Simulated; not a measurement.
# Pt8Si4, r2SCAN: a self-consistent calculation at fixed positions

Program: an electronic-structure code (development build), plane waves with its own PAW datasets. The cell is strained, with displaced atoms. It was generated, and needn't be a real material.

## Input

Lengths are in Å, energies in eV and positions fractional. Keys for the starting density, mixing and convergence are left out.

```yaml
crystal:
  lattice:
    - [-1.925092, 1.999783, 3.079699]
    - [5.630794, 2.040226, 2.957264]
    - [1.965535, 6.101595, -3.120618]
  atoms:
    - { symbol: Pt, position: [0.993521, 0.105437, 0.658695] }
    - { symbol: Pt, position: [0.493037, 0.612312, 0.642228] }
    - { symbol: Pt, position: [0.503505, 0.146793, 0.111528] }
    - { symbol: Pt, position: [0.001574, 0.617058, 0.146769] }
    - { symbol: Pt, position: [0.990181, 0.390431, 0.872613] }
    - { symbol: Pt, position: [0.45622, 0.879648, 0.870627] }
    - { symbol: Pt, position: [0.510451, 0.358777, 0.365973] }
    - { symbol: Pt, position: [0.966148, 0.885247, 0.356526] }
    - { symbol: Si, position: [0.015899, 0.000202, 0.019184] }
    - { symbol: Si, position: [0.534022, 0.471411, 0.018861] }
    - { symbol: Si, position: [0.545506, 0.014468, 0.50029] }
    - { symbol: Si, position: [0.956366, 0.506851, 0.501107] }
kpoints:
  mp_grid: { grid: [5, 3, 3], shift: [0.5, 0.5, 0.5] }
magnetization:
  spin_polarized: false
scf:
  occupations: { method: fermi_dirac }
  lower_state_search: "off"
hamiltonian:
  pseudopotentials: { kind: paw }
  xc: r2scan
basis:
  ecutwfc: 500
```

## Result

- Free energy: -102856.8097 eV per cell, -8571.4008 eV per atom (its zero depends on the PAW datasets)
- Energy extrapolated to zero smearing: -102856.7492 eV per cell
- Valence electrons: 160
- k-points at the start of the run: 23
- Spin: not polarised

Electrons near each atom are the smooth valence density's integral over a sphere (radii in Å: Pt 1.40, Si 1.40). The spheres may overlap, only waves up to 11 Å⁻¹ are summed, and the values aren't ionic charges.

| Atom | Electrons |
|---|---|
| Pt 1 | 17.27 |
| Pt 2 | 17.17 |
| Pt 3 | 17.51 |
| Pt 4 | 17.23 |
| Pt 5 | 17.32 |
| Pt 6 | 17.23 |
| Pt 7 | 17.38 |
| Pt 8 | 17.32 |
| Si 9 | 4.24 |
| Si 10 | 4.63 |
| Si 11 | 4.21 |
| Si 12 | 3.96 |

Long-wave Fourier components of the smooth valence density, as the integral over the cell of the density times exp(-iG·r), in electrons:

| h k l | d, Å | Re | Im |
|---|---|---|---|
| 0 0 1 | 6.785 | 4.76 | 0.78 |
| 0 1 0 | 6.339 | -0.52 | -3.18 |
| 0 1 1 | 5.552 | -1.43 | -0.58 |
| 1 0 0 | 4.121 | 0.24 | 2.44 |
| 0 1 -1 | 4.056 | 0.74 | -3.86 |
| 1 0 -1 | 3.636 | -4.53 | -3.35 |
| 1 1 0 | 3.628 | 4.12 | 3.64 |
| 0 1 2 | 3.462 | 0.36 | -1.36 |
| 1 0 1 | 3.419 | 4.75 | -5.54 |
| 0 0 2 | 3.392 | -8.39 | 0.86 |
| 1 1 1 | 3.362 | 15.0 | 0.10 |
| 1 -1 0 | 3.305 | -1.38 | -5.30 |
| 0 2 1 | 3.280 | 1.20 | 7.28 |
| 1 -1 -1 | 3.259 | 4.34 | -1.04 |

This state isn't known to be the ground state.
